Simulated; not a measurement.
# Ag8Se4Cu, r2SCAN: a self-consistent calculation at fixed positions

Program: an electronic-structure code (development build), plane waves with its own PAW datasets. The cell is a crystal's, with a point defect. It was generated, and needn't be a real material.

## Input

Lengths are in Å, energies in eV and positions fractional. Keys for the starting density, mixing and convergence are left out.

```yaml
crystal:
  lattice:
    - [7.520748, -0.090007, -0.079237]
    - [-0.100221, 8.15724, 0.069891]
    - [-0.048666, 0.038551, 4.496963]
  atoms:
    - { symbol: Ag, position: [0.402175, 0.0032, 0.968947] }
    - { symbol: Ag, position: [0.601269, 0.972702, 0.560448] }
    - { symbol: Ag, position: [0.403845, 0.49848, 0.944154] }
    - { symbol: Ag, position: [0.597703, 0.485483, 0.543751] }
    - { symbol: Ag, position: [0.112034, 0.220212, 0.040961] }
    - { symbol: Ag, position: [0.868797, 0.78654, 0.495211] }
    - { symbol: Ag, position: [0.117117, 0.788778, 0.967994] }
    - { symbol: Ag, position: [0.879937, 0.222547, 0.480922] }
    - { symbol: Se, position: [0.313064, 0.270691, 0.52909] }
    - { symbol: Se, position: [0.687659, 0.739788, 0.071113] }
    - { symbol: Se, position: [0.297015, 0.718335, 0.491186] }
    - { symbol: Se, position: [0.716158, 0.274763, 0.935289] }
    - { symbol: Cu, position: [0.83265, 0.995621, 0.058843] }
kpoints:
  mp_grid: { grid: [3, 3, 4], shift: [0.5, 0.5, 0.0] }
magnetization:
  spin_polarized: false
scf:
  occupations: { method: fermi_dirac, width: 0.0124 }
  lower_state_search: "off"
hamiltonian:
  pseudopotentials: { kind: paw }
  xc: r2scan
basis:
  ecutwfc: 500
```

## Result

- Free energy: -89372.8132 eV per cell, -6874.8318 eV per atom (its zero depends on the PAW datasets)
- Energy extrapolated to zero smearing: -89372.8114 eV per cell
- Valence electrons: 235
- k-points at the start of the run: 19
- Spin: not polarised

Electrons near each atom are the smooth valence density's integral over a sphere (radii in Å: Ag 1.40, Se 1.40, Cu 1.40). The spheres may overlap, only waves up to 11 Å⁻¹ are summed, and the values aren't ionic charges.

| Atom | Electrons |
|---|---|
| Ag 1 | 18.03 |
| Ag 2 | 18.12 |
| Ag 3 | 18.10 |
| Ag 4 | 18.14 |
| Ag 5 | 18.02 |
| Ag 6 | 18.20 |
| Ag 7 | 18.01 |
| Ag 8 | 18.13 |
| Se 9 | 14.95 |
| Se 10 | 15.14 |
| Se 11 | 14.93 |
| Se 12 | 15.10 |
| Cu 13 | 18.60 |

Long-wave Fourier components of the smooth valence density, as its integral over the cell times exp(-iG·r), in electrons:

| h k l | d, Å | Re | Im |
|---|---|---|---|
| 0 1 0 | 8.155 | 24.5 | 0.94 |
| 1 0 0 | 7.518 | -16.1 | 18.1 |
| 1 -1 0 | 5.595 | 22.4 | 19.5 |
| 1 1 0 | 5.462 | 20.4 | 13.6 |
| 0 0 1 | 4.496 | 13.0 | 10.4 |
| 0 2 0 | 4.077 | -28.6 | 12.1 |
| 0 1 1 | 3.965 | 23.2 | -8.75 |
| 0 1 -1 | 3.909 | 12.9 | 6.51 |
| 1 0 -1 | 3.895 | 2.70 | 5.04 |
| 1 0 1 | 3.823 | 16.0 | -32.6 |
| 2 0 0 | 3.759 | -24.3 | 15.4 |
| 1 -2 0 | 3.621 | -51.2 | 14.5 |
| 1 -1 -1 | 3.552 | -7.86 | 11.5 |
| 1 2 0 | 3.549 | -69.0 | 7.33 |

This state isn't known to be the ground state.
